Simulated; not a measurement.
# Cd4P6Br2, a composed functional: a self-consistent calculation at fixed positions

Program: an electronic-structure code (development build), plane waves with its own PAW datasets. The cell is a known structure type with other elements put in, at an estimated volume. It was generated, and needn't be a real material.

## Input

Lengths are in Å, energies in eV and positions fractional. Keys for the starting density, mixing and convergence are left out.

```yaml
crystal:
  lattice:
    - [4.058716, 4.595906, 0.0]
    - [4.058716, -4.595906, 0.0]
    - [1.259802, 0.0, -7.293507]
  atoms:
    - { symbol: Cd, position: [0.141, 0.859, 0.0] }
    - { symbol: Cd, position: [0.859, 0.141, 0.5] }
    - { symbol: Cd, position: [0.645, 0.355, 0.931] }
    - { symbol: Cd, position: [0.355, 0.645, 0.431] }
    - { symbol: P, position: [0.19, 0.104, 0.676] }
    - { symbol: P, position: [0.104, 0.19, 0.176] }
    - { symbol: P, position: [0.032, 0.452, 0.96] }
    - { symbol: P, position: [0.452, 0.032, 0.46] }
    - { symbol: P, position: [0.432, 0.344, 0.239] }
    - { symbol: P, position: [0.344, 0.432, 0.739] }
    - { symbol: Br, position: [0.614, 0.866, 0.94] }
    - { symbol: Br, position: [0.866, 0.614, 0.44] }
kpoints:
  mp_grid: { grid: [3, 3, 3], shift: [0.0, 0.0, 0.0] }
magnetization:
  spin_polarized: false
scf:
  occupations: { method: fermi_dirac }
  lower_state_search: "off"
hamiltonian:
  pseudopotentials: { kind: paw }
  xc: { exchange: r2scan, correlation: pbe }
basis:
  ecutwfc: 500
```

## Result

- Free energy: -43216.0734 eV per cell, -3601.3394 eV per atom (its zero depends on the PAW datasets)
- Energy extrapolated to zero smearing: -43216.0733 eV per cell
- Valence electrons: 124
- k-points at the start of the run: 10
- Spin: not polarised

Electrons near each atom are the smooth valence density's integral over a sphere (radii in Å: Cd 1.40, P 1.39, Br 1.40). The spheres may overlap, only waves up to 11 Å⁻¹ are summed, and the values aren't ionic charges.

| Atom | Electrons |
|---|---|
| Cd 1 | 18.71 |
| Cd 2 | 18.71 |
| Cd 3 | 18.84 |
| Cd 4 | 18.84 |
| P 5 | 4.70 |
| P 6 | 4.70 |
| P 7 | 4.65 |
| P 8 | 4.65 |
| P 9 | 4.66 |
| P 10 | 4.66 |
| Br 11 | 6.11 |
| Br 12 | 6.11 |

Long-wave Fourier components of the smooth valence density, as the integral over the cell of the density times exp(-iG·r), in electrons:

| h k l | d, Å | Re | Im |
|---|---|---|---|
| 0 1 0 | 6.034 | -0.85 | -4.69 |
| 1 0 0 | 6.034 | -0.85 | -4.69 |
| 0 1 1 | 4.973 | 8.54 | 2.62 |
| 1 0 1 | 4.973 | -8.54 | -2.62 |
| 1 -1 0 | 4.596 | -9.52 | 0.00 |
| 0 1 -1 | 4.381 | -8.56 | 0.35 |
| 1 0 -1 | 4.381 | 8.56 | -0.35 |
| 1 1 0 | 3.999 | 48.0 | -1.57 |
| 1 -1 1 | 3.888 | 8.57 | -46.4 |
| 1 -1 -1 | 3.888 | -8.57 | -46.4 |
| 0 0 2 | 3.647 | 51.6 | 25.9 |
| 0 1 2 | 3.315 | 2.44 | -7.97 |
| 1 0 2 | 3.315 | 2.44 | -7.97 |
| 0 2 0 | 3.017 | -9.15 | 0.34 |

This state isn't known to be the ground state.
